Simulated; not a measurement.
# SrPt2S2, HSE06: a self-consistent calculation at fixed positions

Program: an electronic-structure code (development build), plane waves with its own PAW datasets. The cell is a known structure type with other elements put in, at an estimated volume. It was generated, and needn't be a real material.

## Input

Lengths are in Å, energies in eV and positions fractional. Keys for the starting density, mixing and convergence are left out.

```yaml
crystal:
  lattice:
    - [0.0, 4.02335, 0.0]
    - [4.02335, 0.0, 0.0]
    - [2.011675, 2.011675, -6.338239]
  atoms:
    - { symbol: Sr, position: [0.0, 0.0, 0.0] }
    - { symbol: Pt, position: [0.25, 0.75, 0.5] }
    - { symbol: Pt, position: [0.75, 0.25, 0.5] }
    - { symbol: S, position: [0.36, 0.36, 0.28] }
    - { symbol: S, position: [0.64, 0.64, 0.72] }
kpoints:
  mp_grid: { grid: [3, 3, 2], shift: [0, 0, 0] }
magnetization:
  spin_polarized: false
scf:
  occupations: { method: gaussian, width: 0.0435 }
hamiltonian:
  pseudopotentials: { kind: paw }
  xc: hse06
basis:
  ecutwfc: 420
```

## Result

The hybrid ran on the mesh above. Its free energy and density were then corrected to a 5×5×3 mesh, by adding the change that a PBE run showed between the two meshes.

- Free energy: -30404.1996 eV per cell, -6080.8399 eV per atom (its zero depends on the PAW datasets)
- Valence electrons: 58
- k-points at the start of the run: 8
- Spin: not polarised

Electrons near each atom are the smooth valence density's integral over a sphere (radii in Å: Sr 1.40, Pt 1.40, S 1.32). The spheres may overlap, only waves up to 11 Å⁻¹ are summed, and the values aren't ionic charges.

| Atom | Electrons |
|---|---|
| Sr 1 | 7.95 |
| Pt 2 | 17.19 |
| Pt 3 | 17.19 |
| S 4 | 5.48 |
| S 5 | 5.48 |

Long-wave Fourier components of the smooth valence density, as its integral over the cell times exp(-iG·r), in electrons:

| h k l | d, Å | Re | Im |
|---|---|---|---|
| 0 0 1 | 6.338 | -25.8 | 0.00 |
| 0 1 0 | 3.835 | 1.23 | 0.00 |
| 0 1 1 | 3.835 | 1.23 | 0.00 |
| 1 0 0 | 3.835 | 1.23 | 0.00 |
| 1 0 1 | 3.835 | 1.23 | 0.00 |
| 0 0 2 | 3.169 | 22.4 | 0.00 |
| 0 1 2 | 2.914 | 8.55 | 0.00 |
| 0 1 -1 | 2.914 | 8.55 | 0.00 |
| 1 0 2 | 2.914 | 8.55 | 0.00 |
| 1 0 -1 | 2.914 | 8.55 | 0.00 |
| 1 1 1 | 2.845 | -11.8 | 0.00 |
| 1 -1 0 | 2.845 | -11.8 | 0.00 |
| 1 1 0 | 2.595 | 21.9 | 0.00 |
| 1 1 2 | 2.595 | 21.9 | 0.00 |

This state isn't known to be the ground state.
